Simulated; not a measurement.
# K2Ag4P2S8, PBE: a self-consistent calculation at fixed positions

Program: an electronic-structure code (development build), plane waves with its own PAW datasets. The cell is a slab in vacuum. It was generated, and needn't be a real material.

## Input

Lengths are in Å, energies in eV and positions fractional. Keys for the starting density, mixing and convergence are left out.

```yaml
crystal:
  lattice:
    - [6.274487, 0.0, 0.0]
    - [-0.84181, 6.21436, 0.0]
    - [0.0, 0.0, 23.18346018]
  atoms:
    - { symbol: K, position: [0.077897, 0.906842, 0.45433655] }
    - { symbol: K, position: [0.568932, 0.455896, 0.66053293] }
    - { symbol: Ag, position: [0.582652, 0.927433, 0.3563996] }
    - { symbol: Ag, position: [0.095464, 0.44854, 0.56049031] }
    - { symbol: Ag, position: [0.079854, 0.40799, 0.35918803] }
    - { symbol: Ag, position: [0.618481, 0.92591, 0.56757493] }
    - { symbol: P, position: [0.579635, 0.42771, 0.45304565] }
    - { symbol: P, position: [0.107379, 0.941693, 0.6600238] }
    - { symbol: S, position: [0.256316, 0.084552, 0.32687945] }
    - { symbol: S, position: [0.730127, 0.527272, 0.52316348] }
    - { symbol: S, position: [0.269403, 0.431661, 0.45287202] }
    - { symbol: S, position: [0.82457, 0.943345, 0.67312056] }
    - { symbol: S, position: [0.724939, 0.58077, 0.37650162] }
    - { symbol: S, position: [0.243407, 0.070239, 0.59053845] }
    - { symbol: S, position: [0.629594, 0.109961, 0.45453926] }
    - { symbol: S, position: [0.109362, 0.588821, 0.66231724] }
kpoints:
  mp_grid: { grid: [3, 3, 1], shift: [0.0, 0.0, 0.0] }
magnetization:
  spin_polarized: false
scf:
  occupations: { method: fermi_dirac }
hamiltonian:
  pseudopotentials: { kind: paw }
  xc: pbe
basis:
  ecutwfc: 420
```

## Result

- Free energy: -42168.2255 eV per cell, -2635.5141 eV per atom (its zero depends on the PAW datasets)
- Energy extrapolated to zero smearing: -42168.0728 eV per cell
- Valence electrons: 152
- k-points at the start of the run: 5
- Spin: not polarised

Electrons near each atom are the smooth valence density's integral over a sphere (radii in Å: K 1.40, Ag 1.40, P 1.39, S 1.32). The spheres may overlap, only waves up to 11 Å⁻¹ are summed, and the values aren't ionic charges.

| Atom | Electrons |
|---|---|
| K 1 | 7.83 |
| K 2 | 7.82 |
| Ag 3 | 17.97 |
| Ag 4 | 17.97 |
| Ag 5 | 17.94 |
| Ag 6 | 17.84 |
| P 7 | 5.75 |
| P 8 | 5.61 |
| S 9 | 5.10 |
| S 10 | 5.57 |
| S 11 | 5.59 |
| S 12 | 5.70 |
| S 13 | 5.35 |
| S 14 | 5.52 |
| S 15 | 5.44 |
| S 16 | 5.31 |

Long-wave Fourier components of the smooth valence density, as its integral over the cell times exp(-iG·r), in electrons:

| h k l | d, Å | Re | Im |
|---|---|---|---|
| 0 0 1 | 23.183 | -114 | -5.42 |
| 0 0 2 | 11.592 | 31.3 | 4.81 |
| 0 0 3 | 7.728 | 32.0 | 5.43 |
| 1 0 0 | 6.218 | 1.97 | 0.88 |
| 0 1 0 | 6.214 | -1.31 | -0.03 |
| 1 0 1 | 6.005 | -3.97 | 1.88 |
| 1 0 -1 | 6.005 | 1.49 | -4.57 |
| 0 1 1 | 6.003 | -3.41 | -2.45 |
| 0 1 -1 | 6.003 | 8.74 | 3.43 |
| 0 0 4 | 5.796 | -40.7 | -22.1 |
| 1 0 2 | 5.479 | 1.51 | -1.07 |
| 1 0 -2 | 5.479 | -1.09 | 4.82 |
| 0 1 2 | 5.477 | 1.66 | 0.36 |
| 0 1 -2 | 5.477 | -10.9 | -2.99 |

This state isn't known to be the ground state.
